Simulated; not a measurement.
# MnN2H2, PBE: a self-consistent calculation at fixed positions

Program: an electronic-structure code (development build), plane waves with its own PAW datasets. The cell is a known structure type with other elements put in, then strained and with its atoms displaced. It was generated, and needn't be a real material.

## Input

Lengths are in Å, energies in eV and positions fractional. Keys for the starting density, mixing and convergence are left out.

```yaml
crystal:
  lattice:
    - [1.694204, 2.886139, -0.09015]
    - [-1.66417, 2.868799, -0.025924]
    - [-0.088533, -0.092378, 4.616417]
  atoms:
    - { symbol: Mn, position: [0.000868, 0.002083, 0.997932] }
    - { symbol: "N", position: [0.331464, 0.335482, 0.222655] }
    - { symbol: "N", position: [0.6663, 0.668741, 0.774141] }
    - { symbol: H, position: [0.328691, 0.330687, 0.445562] }
    - { symbol: H, position: [0.667858, 0.662682, 0.553919] }
kpoints:
  mp_grid: { grid: [6, 6, 4], shift: [0.5, 0.5, 0.0] }
magnetization:
  spin_polarized: false
scf:
  occupations: { method: cold, width: 0.1423 }
  lower_state_search: "off"
hamiltonian:
  pseudopotentials: { kind: paw }
  xc: pbe
basis:
  ecutwfc: 420
```

## Result

- Free energy: -4696.5488 eV per cell, -939.3098 eV per atom (its zero depends on the PAW datasets)
- Energy extrapolated to zero smearing: -4696.5519 eV per cell
- Valence electrons: 27
- k-points at the start of the run: 72
- Spin: not polarised

Electrons near each atom are the smooth valence density's integral over a sphere (radii in Å: Mn 1.40, N 1.02, H 0.66). The spheres may overlap, only waves up to 11 Å⁻¹ are summed, and the values aren't ionic charges.

| Atom | Electrons |
|---|---|
| Mn 1 | 14.34 |
| N 2 | 4.87 |
| N 3 | 4.88 |
| H 4 | 0.93 |
| H 5 | 0.96 |

Long-wave Fourier components of the smooth valence density, as its integral over the cell times exp(-iG·r), in electrons:

| h k l | d, Å | Re | Im |
|---|---|---|---|
| 0 0 1 | 4.611 | 12.4 | 0.17 |
| 1 0 0 | 2.911 | 6.31 | -0.08 |
| 0 1 0 | 2.887 | 6.23 | -0.09 |
| 1 1 0 | 2.876 | 6.18 | -0.19 |
| 1 0 -1 | 2.522 | 14.3 | -0.17 |
| 1 1 -1 | 2.485 | 3.94 | -0.20 |
| 0 1 1 | 2.461 | 3.92 | 0.02 |
| 0 1 -1 | 2.433 | 13.8 | -0.32 |
| 1 0 1 | 2.404 | 3.87 | -0.02 |
| 1 1 1 | 2.397 | 13.6 | -0.01 |
| 0 0 2 | 2.306 | 4.22 | 0.12 |
| 1 0 -2 | 1.856 | 8.77 | -0.25 |
| 1 1 -2 | 1.835 | 7.60 | -0.31 |
| 0 1 2 | 1.813 | 7.47 | 0.10 |

This state isn't known to be the ground state.
